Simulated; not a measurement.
# S6Mn2Ag2, a composed functional: a self-consistent calculation at fixed positions

Program: an electronic-structure code (development build), plane waves with its own PAW datasets. The cell is a known structure type with other elements put in, at an estimated volume. It was generated, and needn't be a real material.

## Input

Lengths are in Å, energies in eV and positions fractional. Keys for the starting density, mixing and convergence are left out.

```yaml
crystal:
  lattice:
    - [5.585337, 3.486725, 0.0]
    - [5.585337, -3.486725, 0.0]
    - [1.564263, -3.486725, -5.368072]
  atoms:
    - { symbol: S, position: [0.1818, 0.1349, 0.0469] }
    - { symbol: S, position: [0.8182, 0.8651, 0.9531] }
    - { symbol: Mn, position: [0.3455, 0.937, 0.4085] }
    - { symbol: Mn, position: [0.6545, 0.063, 0.5915] }
    - { symbol: S, position: [0.279, 0.221, 0.5] }
    - { symbol: S, position: [0.721, 0.779, 0.5] }
    - { symbol: S, position: [0.2905, 0.6485, 0.642] }
    - { symbol: S, position: [0.7095, 0.3515, 0.358] }
    - { symbol: Ag, position: [0.2715, 0.7285, 0.0] }
    - { symbol: Ag, position: [0.7285, 0.2715, 0.0] }
kpoints:
  mp_grid: { grid: [4, 4, 4], shift: [0.5, 0.5, 0.5] }
magnetization:
  spin_polarized: false
scf:
  occupations: { method: fermi_dirac }
  lower_state_search: "off"
hamiltonian:
  pseudopotentials: { kind: paw }
  xc: { exchange: r2scan, correlation: pbe }
basis:
  ecutwfc: 500
```

## Result

- Free energy: -28450.2354 eV per cell, -2845.0235 eV per atom (its zero depends on the PAW datasets)
- Energy extrapolated to zero smearing: -28450.1420 eV per cell
- Valence electrons: 104
- k-points at the start of the run: 22
- Spin: not polarised

Electrons near each atom are the smooth valence density's integral over a sphere (radii in Å: S 1.32, Mn 1.40, Ag 1.40). The spheres may overlap, only waves up to 11 Å⁻¹ are summed, and the values aren't ionic charges.

| Atom | Electrons |
|---|---|
| S 1 | 5.48 |
| S 2 | 5.48 |
| Mn 3 | 15.76 |
| Mn 4 | 15.76 |
| S 5 | 5.50 |
| S 6 | 5.50 |
| S 7 | 5.47 |
| S 8 | 5.47 |
| Ag 9 | 17.91 |
| Ag 10 | 17.91 |

Long-wave Fourier components of the smooth valence density, as its integral over the cell times exp(-iG·r), in electrons:

| h k l | d, Å | Re | Im |
|---|---|---|---|
| 1 0 0 | 5.499 | -19.5 | 0.00 |
| 0 1 1 | 5.499 | -19.5 | 0.00 |
| 0 0 1 | 5.368 | 4.68 | 0.00 |
| 1 1 0 | 5.362 | 23.2 | 0.00 |
| 0 1 0 | 4.834 | 21.4 | 0.00 |
| 1 0 -1 | 4.834 | 21.4 | 0.00 |
| 1 1 1 | 4.470 | 17.7 | 0.00 |
| 1 -1 -1 | 3.487 | 2.61 | 0.00 |
| 1 1 -1 | 3.353 | 46.2 | 0.00 |
| 1 0 1 | 3.283 | 4.22 | 0.00 |
| 0 1 2 | 3.283 | 4.22 | 0.00 |
| 1 2 1 | 3.281 | -22.9 | 0.00 |
| 2 1 0 | 3.281 | -22.9 | 0.00 |
| 1 -1 0 | 2.924 | -34.9 | 0.00 |

This state isn't known to be the ground state.
